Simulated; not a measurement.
# Ga4Na, PBE: a self-consistent calculation at fixed positions

Program: an electronic-structure code (development build), plane waves with its own PAW datasets. The cell matches entry 7221112 of the Crystallography Open Database, at 1.006 times its volume per atom.

## Input

Lengths are in Å, energies in eV and positions fractional. Keys for the starting density, mixing and convergence are left out.

```yaml
crystal:
  lattice:
    - [0.0, 4.238684, 0.0]
    - [4.238684, 0.0, 0.0]
    - [2.119342, 2.119342, -5.64757]
  atoms:
    - { symbol: Ga, position: [0.75, 0.25, 0.5] }
    - { symbol: Ga, position: [0.25, 0.75, 0.5] }
    - { symbol: Na, position: [0.0, 0.0, 0.0] }
    - { symbol: Ga, position: [0.3888, 0.3888, 0.2224] }
    - { symbol: Ga, position: [0.6112, 0.6112, 0.7776] }
kpoints:
  mp_grid: { grid: [5, 5, 3], shift: [0.0, 0.0, 0.5] }
magnetization:
  spin_polarized: false
scf:
  occupations: { method: fermi_dirac }
  lower_state_search: "off"
hamiltonian:
  pseudopotentials: { kind: paw }
  xc: pbe
basis:
  ecutwfc: 420
```

## Result

- Free energy: -16619.2116 eV per cell, -3323.8423 eV per atom (its zero depends on the PAW datasets)
- Energy extrapolated to zero smearing: -16619.1926 eV per cell
- Valence electrons: 61
- k-points at the start of the run: 24
- Spin: not polarised

Electrons near each atom are the smooth valence density's integral over a sphere (radii in Å: Ga 1.40, Na 1.40). The spheres may overlap, only waves up to 11 Å⁻¹ are summed, and the values aren't ionic charges.

| Atom | Electrons |
|---|---|
| Ga 1 | 12.01 |
| Ga 2 | 12.01 |
| Na 3 | 8.19 |
| Ga 4 | 12.11 |
| Ga 5 | 12.11 |

Long-wave Fourier components of the smooth valence density, as its integral over the cell times exp(-iG·r), in electrons:

| h k l | d, Å | Re | Im |
|---|---|---|---|
| 0 0 1 | 5.648 | -11.0 | 0.00 |
| 0 1 0 | 3.969 | -8.57 | 0.00 |
| 0 1 1 | 3.969 | -8.58 | 0.00 |
| 1 0 0 | 3.969 | -8.57 | 0.00 |
| 1 0 1 | 3.969 | -8.58 | 0.00 |
| 1 1 1 | 2.997 | 6.59 | 0.00 |
| 1 -1 0 | 2.997 | 6.58 | 0.00 |
| 0 0 2 | 2.824 | 7.46 | 0.00 |
| 0 1 2 | 2.815 | 15.2 | 0.00 |
| 0 1 -1 | 2.815 | 15.2 | 0.00 |
| 1 0 2 | 2.815 | 15.2 | 0.00 |
| 1 0 -1 | 2.815 | 15.2 | 0.00 |
| 1 1 0 | 2.647 | 26.0 | 0.00 |
| 1 1 2 | 2.647 | 26.0 | 0.00 |

This state isn't known to be the ground state.
